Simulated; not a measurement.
# Te2Sc6Os, PBE with spin-orbit coupling: a self-consistent calculation at fixed positions

Program: an electronic-structure code (development build), plane waves with its own PAW datasets. The cell is a crystal's, with a point defect. It was generated, and needn't be a real material.

## Input

Lengths are in Å, energies in eV and positions fractional. Keys for the starting density, mixing and convergence are left out.

```yaml
crystal:
  lattice:
    - [7.817695, 0.032856, 0.081226]
    - [-3.880393, 6.538339, 0.051726]
    - [0.041151, 0.054018, 3.831779]
  atoms:
    - { symbol: Te, position: [0.334443, 0.662565, 0.951435] }
    - { symbol: Te, position: [0.667087, 0.336196, 0.995855] }
    - { symbol: Sc, position: [0.012343, 0.009692, 0.499616] }
    - { symbol: Sc, position: [0.600138, 0.975159, 0.480956] }
    - { symbol: Os, position: [0.406531, 0.395419, 0.503719] }
    - { symbol: Sc, position: [0.025279, 0.634579, 0.513836] }
    - { symbol: Sc, position: [0.221448, 0.971776, 0.01403] }
    - { symbol: Sc, position: [0.79735, 0.751826, 0.033435] }
    - { symbol: Sc, position: [0.982866, 0.233961, 0.015934] }
kpoints:
  mp_grid: { grid: [3, 3, 5], shift: [0.5, 0.0, 0.0] }
magnetization:
  noncollinear: true
  spin_orbit: true
scf:
  occupations: { method: cold, width: 0.1701 }
hamiltonian:
  pseudopotentials: { kind: paw_fr }
  xc: pbe
basis:
  ecutwfc: 420
```

## Result

- Free energy: -38193.3525 eV per cell, -4243.7058 eV per atom (its zero depends on the PAW datasets)
- Energy extrapolated to zero smearing: -38193.3543 eV per cell
- Valence electrons: 114
- k-points at the start of the run: 23
- Spin: spinor wavefunctions, with every site's spin moment under 0.01 μB

Electrons near each atom are the smooth valence density's integral over a sphere (radii in Å: Te 1.40, Sc 1.40, Os 1.40). The spheres may overlap, only waves up to 11 Å⁻¹ are summed, and the values aren't ionic charges.

| Atom | Electrons |
|---|---|
| Te 1 | 14.25 |
| Te 2 | 14.20 |
| Sc 3 | 10.11 |
| Sc 4 | 9.50 |
| Os 5 | 14.39 |
| Sc 6 | 9.65 |
| Sc 7 | 9.78 |
| Sc 8 | 9.78 |
| Sc 9 | 9.65 |

Long-wave Fourier components of the smooth valence density, as its integral over the cell times exp(-iG·r), in electrons:

| h k l | d, Å | Re | Im |
|---|---|---|---|
| 1 0 0 | 6.737 | -0.36 | -3.65 |
| 1 -1 0 | 6.689 | 5.43 | -3.11 |
| 0 1 0 | 6.553 | -2.41 | 1.18 |
| 2 -1 0 | 3.908 | 11.0 | -5.56 |
| 0 0 1 | 3.830 | 10.5 | 0.68 |
| 1 1 0 | 3.826 | 19.9 | 7.27 |
| 1 -2 0 | 3.800 | 6.56 | 7.11 |
| 1 0 1 | 3.377 | 4.30 | 2.26 |
| 2 0 0 | 3.369 | 3.73 | 2.61 |
| 0 1 1 | 3.348 | -5.71 | -2.75 |
| 2 -2 0 | 3.345 | -1.03 | -5.47 |
| 1 -1 1 | 3.329 | -11.7 | -4.57 |
| 1 -1 -1 | 3.319 | -8.06 | 0.75 |
| 1 0 -1 | 3.284 | -3.72 | 5.89 |

A later search on this cell and these settings reached a state 1.1 meV per atom lower, so the state above isn't the ground state.
